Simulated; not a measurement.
# Co2O2, PBE +U: a self-consistent calculation at fixed positions

Program: an electronic-structure code (development build), plane waves with its own PAW datasets. The cell is a known structure type with other elements put in, at an estimated volume. It was generated, and needn't be a real material.

## Input

Lengths are in Å, energies in eV and positions fractional. Keys for the starting density, mixing and convergence are left out.

```yaml
crystal:
  lattice:
    - [4.2820862, 2.1410431, 2.1410431]
    - [2.1410431, 4.2820862, 2.1410431]
    - [2.1410431, 2.1410431, 4.2820862]
  atoms:
    - { symbol: Co, position: [0.0, 0.0, 0.0], spin: 3.0 }
    - { symbol: Co, position: [0.5, 0.5, 0.5], spin: -3.0 }
    - { symbol: O, position: [0.25, 0.25, 0.25] }
    - { symbol: O, position: [0.75, 0.75, 0.75] }
kpoints:
  mp_grid: { grid: [7, 7, 7], shift: [0.5, 0.5, 0.5] }
magnetization:
  spin_polarized: true
scf:
  occupations: { method: fermi_dirac }
hamiltonian:
  pseudopotentials: { kind: paw }
  xc: pbe
  hubbard:
    projectors: all-electron-ortho-atomic
    sites: [{ species: Co, l: d, u_eff: 4.69 }]
basis:
  ecutwfc: 420
```

## Result

- Free energy: -11382.5631 eV per cell, -2845.6408 eV per atom (its zero depends on the PAW datasets)
- Energy extrapolated to zero smearing: -11382.5631 eV per cell
- Valence electrons: 46
- k-points at the start of the run: 44
- Spin: collinear
- Total spin moment of the cell: about 0.0 μB

Electrons near each atom are the smooth valence density's integral over a sphere (radii in Å: Co 1.39, O 0.95). The spheres may overlap, only waves up to 11 Å⁻¹ are summed, and the values aren't ionic charges. The spin moments are the program's own, from other spheres that don't overlap.

| Atom | Electrons | Spin moment, μB |
|---|---|---|
| Co 1 | 16.46 | 2.58 |
| Co 2 | 16.46 | -2.58 |
| O 3 | 5.75 | 0.00 |
| O 4 | 5.75 | 0.00 |

Long-wave Fourier components of the smooth valence density, as its integral over the cell times exp(-iG·r), in electrons:

| h k l | d, Å | Re | Im |
|---|---|---|---|
| 2 2 2 | 2.472 | 14.7 | 0.00 |
| 0 1 1 | 2.472 | 14.6 | 0.00 |
| 1 0 1 | 2.472 | 14.6 | 0.00 |
| 1 1 0 | 2.472 | 14.6 | 0.00 |
| 1 1 2 | 2.141 | 26.8 | 0.00 |
| 1 2 1 | 2.141 | 26.8 | 0.00 |
| 2 1 1 | 2.141 | 26.8 | 0.00 |
| 3 3 2 | 1.514 | 18.3 | 0.00 |
| 2 3 3 | 1.514 | 18.3 | 0.00 |
| 3 2 3 | 1.514 | 18.3 | 0.00 |
| 0 1 -1 | 1.514 | 17.9 | 0.00 |
| 1 0 -1 | 1.514 | 17.9 | 0.00 |
| 1 -1 0 | 1.514 | 17.9 | 0.00 |
| 3 1 2 | 1.291 | 9.21 | 0.00 |

This state isn't known to be the ground state.
